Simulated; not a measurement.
# Hf6Si6Pd4, r2SCAN: a self-consistent calculation at fixed positions

Program: an electronic-structure code (development build), plane waves with its own PAW datasets. The cell is a slab in vacuum. It was generated, and needn't be a real material.

## Input

Lengths are in Å, energies in eV and positions fractional. Keys for the starting density, mixing and convergence are left out.

```yaml
crystal:
  lattice:
    - [5.45518, 0.0, 0.0]
    - [1.438549, -3.678556, 0.0]
    - [0.0, 0.0, 28.8940411]
  atoms:
    - { symbol: Hf, position: [0.753492, 0.137881, 0.48059521] }
    - { symbol: Hf, position: [0.294852, 0.823848, 0.69331176] }
    - { symbol: Si, position: [0.388018, 0.796797, 0.46526086] }
    - { symbol: Si, position: [0.610227, 0.197141, 0.7058217] }
    - { symbol: Si, position: [0.778166, 0.043817, 0.5641153] }
    - { symbol: Si, position: [0.246271, 0.876715, 0.33509074] }
    - { symbol: Si, position: [0.170467, 0.893715, 0.60113805] }
    - { symbol: Si, position: [0.732149, 0.112017, 0.37570561] }
    - { symbol: Pd, position: [0.57538, 0.612222, 0.545654] }
    - { symbol: Pd, position: [0.40271, 0.312916, 0.30501504] }
    - { symbol: Pd, position: [0.465553, 0.275409, 0.62983172] }
    - { symbol: Pd, position: [0.550413, 0.782812, 0.38947968] }
    - { symbol: Hf, position: [0.17723, 0.372884, 0.5316825] }
    - { symbol: Hf, position: [0.806931, 0.594308, 0.2941783] }
    - { symbol: Hf, position: [0.930581, 0.456198, 0.64685418] }
    - { symbol: Hf, position: [0.104847, 0.46403, 0.41372687] }
kpoints:
  mp_grid: { grid: [4, 5, 1], shift: [0.5, 0.5, 0.0] }
magnetization:
  spin_polarized: false
scf:
  occupations: { method: fermi_dirac }
  lower_state_search: "off"
hamiltonian:
  pseudopotentials: { kind: paw }
  xc: r2scan
efield:
  axis: 3
  dipole_correction: true
basis:
  ecutwfc: 500
```

## Result

- Free energy: -126178.0249 eV per cell, -7886.1266 eV per atom (its zero depends on the PAW datasets)
- Energy extrapolated to zero smearing: -126177.9000 eV per cell
- Valence electrons: 252
- k-points at the start of the run: 10
- Spin: not polarised

Electrons near each atom are the smooth valence density's integral over a sphere (radii in Å: Hf 1.40, Si 1.40, Pd 1.40). The spheres may overlap, only waves up to 11 Å⁻¹ are summed, and the values aren't ionic charges.

| Atom | Electrons |
|---|---|
| Hf 1 | 24.11 |
| Hf 2 | 24.07 |
| Si 3 | 3.64 |
| Si 4 | 3.51 |
| Si 5 | 4.21 |
| Si 6 | 3.84 |
| Si 7 | 3.90 |
| Si 8 | 4.35 |
| Pd 9 | 17.89 |
| Pd 10 | 17.59 |
| Pd 11 | 17.72 |
| Pd 12 | 18.14 |
| Hf 13 | 23.93 |
| Hf 14 | 23.63 |
| Hf 15 | 23.98 |
| Hf 16 | 23.81 |

Long-wave Fourier components of the smooth valence density, as its integral over the cell times exp(-iG·r), in electrons:

| h k l | d, Å | Re | Im |
|---|---|---|---|
| 0 0 1 | 28.894 | -171 | -0.92 |
| 0 0 2 | 14.447 | 17.8 | -7.17 |
| 0 0 3 | 9.631 | 51.8 | 11.3 |
| 0 0 4 | 7.223 | -8.21 | 2.83 |
| 0 0 5 | 5.779 | -46.0 | -19.7 |
| 1 0 0 | 5.080 | -8.93 | -2.66 |
| 1 0 1 | 5.004 | 27.5 | 1.90 |
| 1 0 -1 | 5.004 | -22.0 | -1.48 |
| 0 0 6 | 4.816 | 32.1 | 7.51 |
| 1 0 2 | 4.793 | -6.79 | 5.11 |
| 1 0 -2 | 4.793 | 21.9 | 6.83 |
| 1 0 3 | 4.494 | -22.7 | -17.5 |
| 1 0 -3 | 4.494 | 5.51 | -5.36 |
| 1 0 4 | 4.156 | 16.1 | 28.4 |

This state isn't known to be the ground state.
